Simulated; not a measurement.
# Se2In2SnPt2Y, a composed functional: a self-consistent calculation at fixed positions

Program: an electronic-structure code (development build), plane waves with its own PAW datasets. The cell is a stack of two films. It was generated, and needn't be a real material.

## Input

Lengths are in Å, energies in eV and positions fractional. Keys for the starting density, mixing and convergence are left out.

```yaml
crystal:
  lattice:
    - [4.445951, -0.006033, 0.015723]
    - [2.2282, -3.868362, 0.019817]
    - [0.043588, -0.038271, 12.339431]
  atoms:
    - { symbol: Se, position: [0.70854, 0.190623, 0.096972] }
    - { symbol: In, position: [0.046998, 0.479933, 0.18995] }
    - { symbol: Se, position: [0.726221, 0.146377, 0.465528] }
    - { symbol: In, position: [0.090498, 0.493334, 0.377294] }
    - { symbol: Sn, position: [0.2097, 0.800217, 0.629738] }
    - { symbol: Pt, position: [0.267159, 0.822993, 0.917825] }
    - { symbol: Pt, position: [0.576005, 0.164435, 0.725626] }
    - { symbol: "Y", position: [0.880319, 0.453374, 0.814106] }
kpoints:
  mp_grid: { grid: [5, 5, 2], shift: [0.5, 0.0, 0.5] }
magnetization:
  spin_polarized: false
scf:
  occupations: { method: fermi_dirac, width: 0.1267 }
  lower_state_search: "off"
hamiltonian:
  pseudopotentials: { kind: paw }
  xc:
    exchange: { pbe: { weight: 1.0, kappa: 1.2, mu: 0.1742 } }
    correlation: lda
basis:
  ecutwfc: 420
```

## Result

- Free energy: -57223.3812 eV per cell, -7152.9227 eV per atom (its zero depends on the PAW datasets)
- Energy extrapolated to zero smearing: -57223.2956 eV per cell
- Valence electrons: 119
- k-points at the start of the run: 25
- Spin: not polarised

Electrons near each atom are the smooth valence density's integral over a sphere (radii in Å: Se 1.40, In 1.40, Sn 1.40, Pt 1.40, Y 1.40). The spheres may overlap, only waves up to 11 Å⁻¹ are summed, and the values aren't ionic charges.

| Atom | Electrons |
|---|---|
| Se 1 | 14.92 |
| In 2 | 11.60 |
| Se 3 | 15.04 |
| In 4 | 11.64 |
| Sn 5 | 12.23 |
| Pt 6 | 16.92 |
| Pt 7 | 17.15 |
| Y 8 | 9.09 |

Long-wave Fourier components of the smooth valence density, as its integral over the cell times exp(-iG·r), in electrons:

| h k l | d, Å | Re | Im |
|---|---|---|---|
| 0 0 1 | 12.339 | 0.62 | 12.7 |
| 0 0 2 | 6.170 | -3.59 | -0.62 |
| 0 0 3 | 4.113 | -8.20 | -17.6 |
| 0 1 0 | 3.865 | 3.37 | -15.4 |
| 1 1 0 | 3.858 | 18.9 | 22.2 |
| 1 0 0 | 3.849 | 5.34 | 5.07 |
| 0 1 1 | 3.695 | -10.6 | 20.8 |
| 1 1 1 | 3.692 | 10.7 | -0.53 |
| 0 1 -1 | 3.682 | 8.64 | -11.1 |
| 1 0 1 | 3.678 | 4.54 | -20.5 |
| 1 1 -1 | 3.673 | -3.10 | -29.4 |
| 1 0 -1 | 3.672 | -9.19 | 13.1 |
| 1 1 2 | 3.285 | 35.2 | -11.0 |
| 0 1 2 | 3.285 | 4.89 | -3.10 |

This state isn't known to be the ground state.
